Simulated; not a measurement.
# Rh2P4, r2SCAN: a self-consistent calculation at fixed positions

Program: an electronic-structure code (development build), plane waves with its own PAW datasets. The cell is a known structure type with other elements put in, then strained and with its atoms displaced. It was generated, and needn't be a real material.

## Input

Lengths are in Å, energies in eV and positions fractional. Keys for the starting density, mixing and convergence are left out.

```yaml
crystal:
  lattice:
    - [5.101784, -0.004632, 0.002099]
    - [-0.005351, 6.012446, -0.031849]
    - [0.001199, -0.015747, 2.855453]
  atoms:
    - { symbol: Rh, position: [0.005376, 0.973838, 0.070968] }
    - { symbol: Rh, position: [0.503872, 0.459366, 0.497898] }
    - { symbol: P, position: [0.163651, 0.385131, 0.954254] }
    - { symbol: P, position: [0.847517, 0.654959, 0.972855] }
    - { symbol: P, position: [0.68459, 0.109146, 0.547868] }
    - { symbol: P, position: [0.336854, 0.848056, 0.46517] }
kpoints:
  mp_grid: { grid: [4, 3, 6], shift: [0.5, 0.5, 0.0] }
magnetization:
  spin_polarized: false
scf:
  occupations: { method: fermi_dirac }
  lower_state_search: "off"
hamiltonian:
  pseudopotentials: { kind: paw }
  xc: r2scan
basis:
  ecutwfc: 500
```

## Result

- Free energy: -15869.1908 eV per cell, -2644.8651 eV per atom (its zero depends on the PAW datasets)
- Energy extrapolated to zero smearing: -15869.1637 eV per cell
- Valence electrons: 54
- k-points at the start of the run: 36
- Spin: not polarised

Electrons near each atom are the smooth valence density's integral over a sphere (radii in Å: Rh 1.40, P 1.39). The spheres may overlap, only waves up to 11 Å⁻¹ are summed, and the values aren't ionic charges.

| Atom | Electrons |
|---|---|
| Rh 1 | 17.09 |
| Rh 2 | 16.74 |
| P 3 | 4.88 |
| P 4 | 5.04 |
| P 5 | 4.92 |
| P 6 | 4.86 |

Long-wave Fourier components of the smooth valence density, as the integral over the cell of the density times exp(-iG·r), in electrons:

| h k l | d, Å | Re | Im |
|---|---|---|---|
| 0 1 0 | 6.012 | 0.42 | -0.02 |
| 1 0 0 | 5.102 | 0.58 | -0.07 |
| 1 -1 0 | 3.893 | 21.2 | -4.89 |
| 1 1 0 | 3.886 | 21.6 | 5.60 |
| 0 2 0 | 3.006 | 18.8 | 8.82 |
| 0 0 1 | 2.855 | -0.98 | -3.77 |
| 1 -2 0 | 2.592 | -3.21 | 1.60 |
| 0 1 -1 | 2.590 | 13.1 | 7.87 |
| 1 2 0 | 2.588 | 4.48 | -1.67 |
| 0 1 1 | 2.568 | 15.3 | -0.38 |
| 2 0 0 | 2.551 | 16.2 | -0.72 |
| 1 0 1 | 2.493 | 18.6 | -4.07 |
| 1 0 -1 | 2.491 | 19.5 | 3.02 |
| 2 -1 0 | 2.350 | 2.08 | 0.51 |

This state isn't known to be the ground state.
